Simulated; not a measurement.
# Al7Ti6, r2SCAN: a self-consistent calculation at fixed positions

Program: an electronic-structure code (development build), plane waves with its own PAW datasets. The system is an isolated atom, molecule or cluster in a periodic box.

## Input

Lengths are in Å, energies in eV and positions fractional. Keys for the starting density, mixing and convergence are left out.

```yaml
crystal:
  lattice:
    - [16.311826, 0.0, 0.0]
    - [0.0, 17.233362, 0.0]
    - [0.0, 0.0, 16.972193]
  atoms:
    - { symbol: Al, position: [0.501685787, 0.662119689, 0.448666478] }
    - { symbol: Al, position: [0.357137507, 0.570552676, 0.409250559] }
    - { symbol: Al, position: [0.629870028, 0.59130652, 0.552913358] }
    - { symbol: Al, position: [0.486024244, 0.504579344, 0.507049552] }
    - { symbol: Al, position: [0.356968837, 0.409139535, 0.467057301] }
    - { symbol: Ti, position: [0.391425164, 0.610024316, 0.557830777], spin: 1 }
    - { symbol: Ti, position: [0.519058703, 0.532637701, 0.343079628], spin: 1 }
    - { symbol: Al, position: [0.622863403, 0.440009727, 0.607042021] }
    - { symbol: Al, position: [0.480443867, 0.337880311, 0.555860693] }
    - { symbol: Ti, position: [0.522240241, 0.553006135, 0.656920372], spin: 1 }
    - { symbol: Ti, position: [0.643031163, 0.472307612, 0.448179776], spin: 1 }
    - { symbol: Ti, position: [0.377615606, 0.457388467, 0.620219933], spin: 1 }
    - { symbol: Ti, position: [0.505471053, 0.37749108, 0.403864006], spin: 1 }
kpoints:
  mp_grid: { grid: [1, 1, 1], shift: [0.0, 0.0, 0.0] }
magnetization:
  spin_polarized: true
scf:
  occupations: { method: gaussian, width: 0.0491 }
hamiltonian:
  pseudopotentials: { kind: paw }
  xc: r2scan
basis:
  ecutwfc: 500
```

## Result

- Free energy: -18789.2296 eV per cell, -1445.3254 eV per atom (its zero depends on the PAW datasets)
- Energy extrapolated to zero smearing: -18789.2296 eV per cell
- Valence electrons: 93
- k-points at the start of the run: 1
- Spin: collinear
- Total spin moment of the cell: about 3.0 μB

Electrons near each atom are the smooth valence density's integral over a sphere (radii in Å: Al 1.40, Ti 1.40). The spheres may overlap, only waves up to 11 Å⁻¹ are summed, and the values aren't ionic charges. The spin moments are the program's own, from other spheres that don't overlap.

| Atom | Electrons | Spin moment, μB |
|---|---|---|
| Al 1 | 1.81 | -0.01 |
| Al 2 | 1.82 | 0.02 |
| Al 3 | 1.93 | -0.02 |
| Al 4 | 2.34 | -0.01 |
| Al 5 | 1.90 | -0.03 |
| Ti 6 | 10.76 | 1.14 |
| Ti 7 | 10.61 | 1.44 |
| Al 8 | 1.86 | -0.04 |
| Al 9 | 1.82 | -0.04 |
| Ti 10 | 10.71 | -0.83 |
| Ti 11 | 10.64 | 0.85 |
| Ti 12 | 10.66 | 1.48 |
| Ti 13 | 10.70 | -1.45 |

Long-wave Fourier components of the smooth valence density, as its integral over the cell times exp(-iG·r), in electrons:

| h k l | d, Å | Re | Im |
|---|---|---|---|
| 0 1 0 | 17.233 | -79.0 | 0.68 |
| 0 0 1 | 16.972 | -71.9 | 2.59 |
| 1 0 0 | 16.312 | -75.9 | -3.88 |
| 0 1 1 | 12.092 | 55.5 | -2.62 |
| 0 1 -1 | 12.092 | 65.0 | 2.97 |
| 1 1 0 | 11.847 | 66.6 | 1.50 |
| 1 -1 0 | 11.847 | 61.4 | 2.50 |
| 1 0 1 | 11.761 | 65.0 | 2.36 |
| 1 0 -1 | 11.761 | 50.1 | 3.94 |
| 1 1 1 | 9.714 | -52.9 | -1.46 |
| 1 1 -1 | 9.714 | -48.2 | -2.24 |
| 1 -1 1 | 9.714 | -56.5 | 1.12 |
| 1 -1 -1 | 9.714 | -33.4 | -3.12 |
| 0 2 0 | 8.617 | 47.1 | -2.00 |

This state isn't known to be the ground state.
